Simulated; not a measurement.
# Au2Be2Te8, a composed functional: a self-consistent calculation at fixed positions

Program: an electronic-structure code (development build), plane waves with its own PAW datasets. The cell is a known structure type with other elements put in, then strained and with its atoms displaced. It was generated, and needn't be a real material.

## Input

Lengths are in Å, energies in eV and positions fractional. Keys for the starting density, mixing and convergence are left out.

```yaml
crystal:
  lattice:
    - [-3.162015, 0.1712, 8.073855]
    - [-0.05385, 4.435876, 0.072651]
    - [-8.964786, 0.107459, 0.085952]
  atoms:
    - { symbol: Au, position: [0.981006, 0.021017, 0.0077] }
    - { symbol: Au, position: [0.524893, 0.041247, 0.492894] }
    - { symbol: Be, position: [0.2336, 0.44166, 0.248387] }
    - { symbol: Be, position: [0.769817, 0.580543, 0.720936] }
    - { symbol: Te, position: [0.003768, 0.033965, 0.700748] }
    - { symbol: Te, position: [0.492167, 0.067238, 0.800082] }
    - { symbol: Te, position: [0.989549, 0.033582, 0.298034] }
    - { symbol: Te, position: [0.523802, 0.974449, 0.1825] }
    - { symbol: Te, position: [0.242744, 0.376261, 0.96505] }
    - { symbol: Te, position: [0.291065, 0.439643, 0.544228] }
    - { symbol: Te, position: [0.775538, 0.60091, 0.045557] }
    - { symbol: Te, position: [0.717514, 0.618035, 0.444003] }
kpoints:
  mp_grid: { grid: [3, 4, 2], shift: [0.5, 0.0, 0.0] }
magnetization:
  spin_polarized: false
scf:
  occupations: { method: fermi_dirac }
  lower_state_search: "off"
hamiltonian:
  pseudopotentials: { kind: paw }
  xc: { exchange: r2scan, correlation: pbe }
basis:
  ecutwfc: 500
```

## Result

- Free energy: -82461.7689 eV per cell, -6871.8141 eV per atom (its zero depends on the PAW datasets)
- Energy extrapolated to zero smearing: -82461.6988 eV per cell
- Valence electrons: 170
- k-points at the start of the run: 14
- Spin: not polarised

Electrons near each atom are the smooth valence density's integral over a sphere (radii in Å: Au 1.40, Be 1.31, Te 1.40). The spheres may overlap, only waves up to 11 Å⁻¹ are summed, and the values aren't ionic charges.

| Atom | Electrons |
|---|---|
| Au 1 | 18.02 |
| Au 2 | 18.15 |
| Be 3 | 1.26 |
| Be 4 | 1.18 |
| Te 5 | 14.05 |
| Te 6 | 14.21 |
| Te 7 | 14.11 |
| Te 8 | 14.12 |
| Te 9 | 14.22 |
| Te 10 | 14.08 |
| Te 11 | 14.17 |
| Te 12 | 14.22 |

Long-wave Fourier components of the smooth valence density, as its integral over the cell times exp(-iG·r), in electrons:

| h k l | d, Å | Re | Im |
|---|---|---|---|
| 0 0 1 | 8.316 | 1.94 | -3.10 |
| 1 0 0 | 8.040 | -3.07 | 6.91 |
| 1 0 1 | 7.299 | 41.2 | -1.91 |
| 1 0 -1 | 4.933 | 6.78 | 0.55 |
| 0 1 0 | 4.433 | 35.8 | -11.4 |
| 1 0 2 | 4.429 | -5.60 | -0.66 |
| 2 0 1 | 4.303 | -5.20 | 9.12 |
| 0 0 2 | 4.158 | 30.1 | -2.44 |
| 2 0 0 | 4.020 | 28.3 | 1.41 |
| 1 1 0 | 3.937 | -22.8 | 6.57 |
| 0 1 1 | 3.929 | 15.6 | -2.91 |
| 0 1 -1 | 3.895 | -9.54 | -1.18 |
| 1 1 1 | 3.856 | -8.47 | -2.94 |
| 1 -1 0 | 3.829 | 29.4 | 6.37 |

This state isn't known to be the ground state.
